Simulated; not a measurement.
# C6Rb6Pt3, r2SCAN: a self-consistent calculation at fixed positions

Program: an electronic-structure code (development build), plane waves with its own PAW datasets. The cell is a slab in vacuum. It was generated, and needn't be a real material.

## Input

Lengths are in Å, energies in eV and positions fractional. Keys for the starting density, mixing and convergence are left out.

```yaml
crystal:
  lattice:
    - [5.305938, 0.0, 0.0]
    - [2.850177, -7.151316, 0.0]
    - [0.0, 0.0, 22.201596]
  atoms:
    - { symbol: C, position: [0.240905, 0.001752, 0.143316] }
    - { symbol: C, position: [0.494651, 0.421897, 0.301711] }
    - { symbol: C, position: [0.778, 0.870834, 0.473011] }
    - { symbol: C, position: [0.018126, 0.426291, 0.017234] }
    - { symbol: C, position: [0.279536, 0.871146, 0.182893] }
    - { symbol: C, position: [0.565966, 0.295803, 0.34407] }
    - { symbol: Rb, position: [0.373857, 0.770086, 0.014797] }
    - { symbol: Rb, position: [0.648873, 0.195629, 0.18] }
    - { symbol: Rb, position: [0.904177, 0.632143, 0.346894] }
    - { symbol: Rb, position: [0.929654, 0.658286, 0.141192] }
    - { symbol: Rb, position: [0.166071, 0.102147, 0.312533] }
    - { symbol: Rb, position: [0.444736, 0.535301, 0.469611] }
    - { symbol: Pt, position: [0.116986, 0.21703, 0.076827] }
    - { symbol: Pt, position: [0.411369, 0.650952, 0.248781] }
    - { symbol: Pt, position: [0.664422, 0.080938, 0.409269] }
kpoints:
  mp_grid: { grid: [4, 3, 1], shift: [0.0, 0.5, 0.0] }
magnetization:
  spin_polarized: false
scf:
  occupations: { method: fermi_dirac }
  lower_state_search: "off"
hamiltonian:
  pseudopotentials: { kind: paw }
  xc: r2scan
basis:
  ecutwfc: 500
```

## Result

- Free energy: -58779.7594 eV per cell, -3918.6506 eV per atom (its zero depends on the PAW datasets)
- Energy extrapolated to zero smearing: -58779.5919 eV per cell
- Valence electrons: 132
- k-points at the start of the run: 7
- Spin: not polarised

Electrons near each atom are the smooth valence density's integral over a sphere (radii in Å: C 1.06, Rb 1.40, Pt 1.40). The spheres may overlap, only waves up to 11 Å⁻¹ are summed, and the values aren't ionic charges.

| Atom | Electrons |
|---|---|
| C 1 | 4.16 |
| C 2 | 4.18 |
| C 3 | 3.24 |
| C 4 | 3.30 |
| C 5 | 4.12 |
| C 6 | 4.15 |
| Rb 7 | 7.44 |
| Rb 8 | 7.47 |
| Rb 9 | 7.47 |
| Rb 10 | 7.47 |
| Rb 11 | 7.48 |
| Rb 12 | 7.44 |
| Pt 13 | 17.04 |
| Pt 14 | 17.07 |
| Pt 15 | 17.00 |

Long-wave Fourier components of the smooth valence density, as its integral over the cell times exp(-iG·r), in electrons:

| h k l | d, Å | Re | Im |
|---|---|---|---|
| 0 0 1 | 22.202 | 2.58 | -83.4 |
| 0 0 2 | 11.101 | -0.61 | 1.65 |
| 0 0 3 | 7.401 | 5.27 | -25.3 |
| 0 1 0 | 7.151 | 2.47 | -3.16 |
| 0 1 1 | 6.807 | -3.64 | -3.39 |
| 0 1 -1 | 6.807 | -2.77 | -2.78 |
| 0 1 2 | 6.012 | 6.91 | -8.66 |
| 0 1 -2 | 6.012 | 9.15 | -12.8 |
| 0 0 4 | 5.550 | -0.61 | -1.97 |
| 0 1 3 | 5.143 | -28.4 | -25.4 |
| 0 1 -3 | 5.143 | 21.2 | 12.5 |
| 1 1 0 | 5.018 | 9.25 | -4.39 |
| 1 0 0 | 4.929 | -12.0 | -8.18 |
| 1 1 1 | 4.895 | -11.2 | -43.2 |

This state isn't known to be the ground state.
